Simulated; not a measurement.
# Pu2O2Br2, PBE: a self-consistent calculation at fixed positions

Program: an electronic-structure code (development build), plane waves with its own PAW datasets. The cell matches entry 9009178 of the Crystallography Open Database, at 1.009 times its volume per atom.

## Input

Lengths are in Å, energies in eV and positions fractional. Keys for the starting density, mixing and convergence are left out.

```yaml
crystal:
  lattice:
    - [4.033473, 0.0, 0.0]
    - [0.0, 4.033473, 0.0]
    - [0.0, 0.0, 7.592597]
  atoms:
    - { symbol: Pu, position: [0.0, 0.5, 0.16] }
    - { symbol: Pu, position: [0.5, 0.0, 0.84] }
    - { symbol: O, position: [0.0, 0.0, 0.0] }
    - { symbol: O, position: [0.5, 0.5, 0.0] }
    - { symbol: Br, position: [0.0, 0.5, 0.64] }
    - { symbol: Br, position: [0.5, 0.0, 0.36] }
kpoints:
  mp_grid: { grid: [5, 5, 3], shift: [0.0, 0.0, 0.0] }
magnetization:
  spin_polarized: false
scf:
  occupations: { method: fermi_dirac }
  lower_state_search: "off"
hamiltonian:
  pseudopotentials: { kind: paw }
  xc: pbe
basis:
  ecutwfc: 420
```

## Result

- Free energy: -36849.9012 eV per cell, -6141.6502 eV per atom (its zero depends on the PAW datasets)
- Energy extrapolated to zero smearing: -36849.3495 eV per cell
- Valence electrons: 58
- k-points at the start of the run: 12
- Spin: not polarised

Electrons near each atom are the smooth valence density's integral over a sphere (radii in Å: Pu 1.40, O 0.95, Br 1.40). The spheres may overlap, only waves up to 11 Å⁻¹ are summed, and the values aren't ionic charges.

| Atom | Electrons |
|---|---|
| Pu 1 | 13.23 |
| Pu 2 | 13.23 |
| O 3 | 5.69 |
| O 4 | 5.69 |
| Br 5 | 6.10 |
| Br 6 | 6.10 |

Long-wave Fourier components of the smooth valence density, as the integral over the cell of the density times exp(-iG·r), in electrons:

| h k l | d, Å | Re | Im |
|---|---|---|---|
| 0 0 1 | 7.593 | 18.6 | 0.00 |
| 0 0 2 | 3.796 | 0.48 | 0.00 |
| 0 1 1 | 3.562 | 0.00 | 9.42 |
| 0 1 -1 | 3.562 | 0.00 | -9.42 |
| 1 0 1 | 3.562 | 0.00 | -9.42 |
| 1 0 -1 | 3.562 | 0.00 | 9.42 |
| 1 1 0 | 2.852 | -10.3 | 0.00 |
| 1 -1 0 | 2.852 | -10.3 | 0.00 |
| 0 1 2 | 2.764 | 0.00 | 16.9 |
| 0 1 -2 | 2.764 | 0.00 | -16.9 |
| 1 0 2 | 2.764 | 0.00 | -16.9 |
| 1 0 -2 | 2.764 | 0.00 | 16.9 |
| 1 1 1 | 2.670 | 4.33 | 0.00 |
| 1 1 -1 | 2.670 | 4.33 | 0.00 |

This state isn't known to be the ground state.
